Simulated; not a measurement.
# PuSn3, PBE: a self-consistent calculation at fixed positions

Program: an electronic-structure code (development build), plane waves with its own PAW datasets. The cell matches entry 1537745 of the Crystallography Open Database, at 1.031 times its volume per atom.

## Input

Lengths are in Å, energies in eV and positions fractional. Keys for the starting density, mixing and convergence are left out.

```yaml
crystal:
  lattice:
    - [4.677777, 0.0, 0.0]
    - [0.0, 4.677777, 0.0]
    - [0.0, 0.0, 4.677777]
  atoms:
    - { symbol: Pu, position: [0.0, 0.0, 0.0] }
    - { symbol: Sn, position: [0.0, 0.5, 0.5] }
    - { symbol: Sn, position: [0.5, 0.0, 0.5] }
    - { symbol: Sn, position: [0.5, 0.5, 0.0] }
kpoints:
  mp_grid: { grid: [4, 4, 4], shift: [0.5, 0.5, 0.5] }
magnetization:
  spin_polarized: false
scf:
  occupations: { method: fermi_dirac }
  lower_state_search: "off"
hamiltonian:
  pseudopotentials: { kind: paw }
  xc: pbe
basis:
  ecutwfc: 420
```

## Result

- Free energy: -33143.8924 eV per cell, -8285.9731 eV per atom (its zero depends on the PAW datasets)
- Energy extrapolated to zero smearing: -33143.6382 eV per cell
- Valence electrons: 58
- k-points at the start of the run: 4
- Spin: not polarised

Electrons near each atom are the smooth valence density's integral over a sphere (radii in Å: Pu 1.40, Sn 1.40). The spheres may overlap, only waves up to 11 Å⁻¹ are summed, and the values aren't ionic charges.

| Atom | Electrons |
|---|---|
| Pu 1 | 13.23 |
| Sn 2 | 12.24 |
| Sn 3 | 12.24 |
| Sn 4 | 12.24 |

Long-wave Fourier components of the smooth valence density, as the integral over the cell of the density times exp(-iG·r), in electrons:

| h k l | d, Å | Re | Im |
|---|---|---|---|
| 0 0 1 | 4.678 | 0.45 | 0.00 |
| 0 1 0 | 4.678 | 0.45 | 0.00 |
| 1 0 0 | 4.678 | 0.45 | 0.00 |
| 0 1 1 | 3.308 | -0.58 | 0.00 |
| 0 1 -1 | 3.308 | -0.58 | 0.00 |
| 1 0 1 | 3.308 | -0.58 | 0.00 |
| 1 0 -1 | 3.308 | -0.58 | 0.00 |
| 1 1 0 | 3.308 | -0.58 | 0.00 |
| 1 -1 0 | 3.308 | -0.58 | 0.00 |
| 1 1 1 | 2.701 | 28.5 | 0.00 |
| 1 1 -1 | 2.701 | 28.5 | 0.00 |
| 1 -1 1 | 2.701 | 28.5 | 0.00 |
| 1 -1 -1 | 2.701 | 28.5 | 0.00 |
| 0 0 2 | 2.339 | 23.9 | 0.00 |

This state isn't known to be the ground state.
